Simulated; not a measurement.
# Ni2P2, PBE: a self-consistent calculation at fixed positions

Program: an electronic-structure code (development build), plane waves with its own PAW datasets. The cell is a known structure type with other elements put in, at an estimated volume. It was generated, and needn't be a real material.

## Input

Lengths are in Å, energies in eV and positions fractional. Keys for the starting density, mixing and convergence are left out.

```yaml
crystal:
  lattice:
    - [5.01575016, 2.50787508, 2.50787508]
    - [2.50787508, 5.01575016, 2.50787508]
    - [2.50787508, 2.50787508, 5.01575016]
  atoms:
    - { symbol: Ni, position: [0.0, 0.0, 0.0], spin: 3.0 }
    - { symbol: Ni, position: [0.5, 0.5, 0.5], spin: 3.0 }
    - { symbol: P, position: [0.25, 0.25, 0.25] }
    - { symbol: P, position: [0.75, 0.75, 0.75] }
kpoints:
  mp_grid: { grid: [6, 6, 6], shift: [0.5, 0.5, 0.5] }
magnetization:
  spin_polarized: true
scf:
  occupations: { method: fermi_dirac, width: 0.0443 }
hamiltonian:
  pseudopotentials: { kind: paw }
  xc: pbe
basis:
  ecutwfc: 420
```

## Result

- Free energy: -13190.5076 eV per cell, -3297.6269 eV per atom (its zero depends on the PAW datasets)
- Energy extrapolated to zero smearing: -13190.4974 eV per cell
- Valence electrons: 46
- k-points at the start of the run: 28
- Spin: collinear, with every site's spin moment under 0.01 μB

Electrons near each atom are the smooth valence density's integral over a sphere (radii in Å: Ni 1.38, P 1.39). The spheres may overlap, only waves up to 11 Å⁻¹ are summed, and the values aren't ionic charges.

| Atom | Electrons |
|---|---|
| Ni 1 | 17.53 |
| Ni 2 | 17.53 |
| P 3 | 4.35 |
| P 4 | 4.35 |

Long-wave Fourier components of the smooth valence density, as the integral over the cell of the density times exp(-iG·r), in electrons:

| h k l | d, Å | Re | Im |
|---|---|---|---|
| 1 0 1 | 2.896 | 23.5 | 0.00 |
| 0 1 1 | 2.896 | 23.5 | 0.00 |
| 1 1 0 | 2.896 | 23.5 | 0.00 |
| 2 2 2 | 2.896 | 23.5 | 0.00 |
| 2 1 1 | 2.508 | 26.6 | 0.00 |
| 1 1 2 | 2.508 | 26.6 | 0.00 |
| 1 2 1 | 2.508 | 26.6 | 0.00 |
| 0 1 -1 | 1.773 | 18.9 | 0.00 |
| 1 0 -1 | 1.773 | 18.9 | 0.00 |
| 1 -1 0 | 1.773 | 18.9 | 0.00 |
| 2 3 3 | 1.773 | 18.9 | 0.00 |
| 3 2 3 | 1.773 | 18.9 | 0.00 |
| 3 3 2 | 1.773 | 18.9 | 0.00 |
| 0 0 2 | 1.512 | 16.2 | 0.00 |

This state isn't known to be the ground state.
